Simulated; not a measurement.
# F6CdTi, r2SCAN: a self-consistent calculation at fixed positions

Program: an electronic-structure code (development build), plane waves with its own PAW datasets. The cell is a slab in vacuum. It was generated, and needn't be a real material.

## Input

Lengths are in Å, energies in eV and positions fractional. Keys for the starting density, mixing and convergence are left out.

```yaml
crystal:
  lattice:
    - [5.410574, 0.0, 0.0]
    - [-2.726761, 5.044238, 0.0]
    - [0.0, 0.0, 12.491762]
  atoms:
    - { symbol: F, position: [0.719127, 0.276343, 0.082885] }
    - { symbol: F, position: [0.171108, 0.37422, 0.182728] }
    - { symbol: F, position: [0.739742, 0.492594, 0.331159] }
    - { symbol: F, position: [0.073081, 0.877654, 0.128331] }
    - { symbol: F, position: [0.600627, 0.791911, 0.035347] }
    - { symbol: F, position: [0.70099, 0.004805, 0.250735] }
    - { symbol: Cd, position: [0.875863, 0.093419, 0.120411] }
    - { symbol: Ti, position: [0.240435, 0.739275, 0.283949] }
kpoints:
  mp_grid: { grid: [4, 4, 1], shift: [0.0, 0.5, 0.0] }
magnetization:
  spin_polarized: true
scf:
  occupations: { method: methfessel_paxton, width: 0.048 }
hamiltonian:
  pseudopotentials: { kind: paw }
  xc: r2scan
basis:
  ecutwfc: 500
```

## Result

- Free energy: -15623.9437 eV per cell, -1952.9930 eV per atom (its zero depends on the PAW datasets)
- Energy extrapolated to zero smearing: -15623.9437 eV per cell
- Valence electrons: 74
- k-points at the start of the run: 8
- Spin: collinear
- Total spin moment of the cell: about 2.0 μB

Electrons near each atom are the smooth valence density's integral over a sphere (radii in Å: F 0.96, Cd 1.40, Ti 1.40). The spheres may overlap, only waves up to 11 Å⁻¹ are summed, and the values aren't ionic charges. The spin moments are the program's own, from other spheres that don't overlap.

| Atom | Electrons | Spin moment, μB |
|---|---|---|
| F 1 | 6.82 | 0.18 |
| F 2 | 6.77 | 0.01 |
| F 3 | 6.59 | -0.07 |
| F 4 | 6.67 | 0.03 |
| F 5 | 6.63 | 0.22 |
| F 6 | 6.80 | -0.03 |
| Cd 7 | 20.48 | 0.18 |
| Ti 8 | 10.04 | 1.12 |

Long-wave Fourier components of the smooth valence density, as the integral over the cell of the density times exp(-iG·r), in electrons:

| h k l | d, Å | Re | Im |
|---|---|---|---|
| 0 0 1 | 12.492 | 28.9 | -53.6 |
| 0 0 2 | 6.246 | -13.6 | -28.2 |
| 0 1 0 | 5.044 | 13.8 | -0.74 |
| 1 -1 0 | 4.777 | -7.41 | 19.5 |
| 1 0 0 | 4.760 | 12.2 | 17.1 |
| 0 1 1 | 4.677 | 14.6 | -14.9 |
| 0 1 -1 | 4.677 | 15.9 | 2.09 |
| 1 -1 1 | 4.462 | 16.1 | 24.4 |
| 1 -1 -1 | 4.462 | -9.22 | 9.15 |
| 1 0 1 | 4.448 | 15.2 | 0.37 |
| 1 0 -1 | 4.448 | -0.35 | 22.8 |
| 0 0 3 | 4.164 | -4.32 | -10.8 |
| 0 1 2 | 3.924 | -11.3 | -21.9 |
| 0 1 -2 | 3.924 | 15.2 | 16.5 |

This state isn't known to be the ground state.
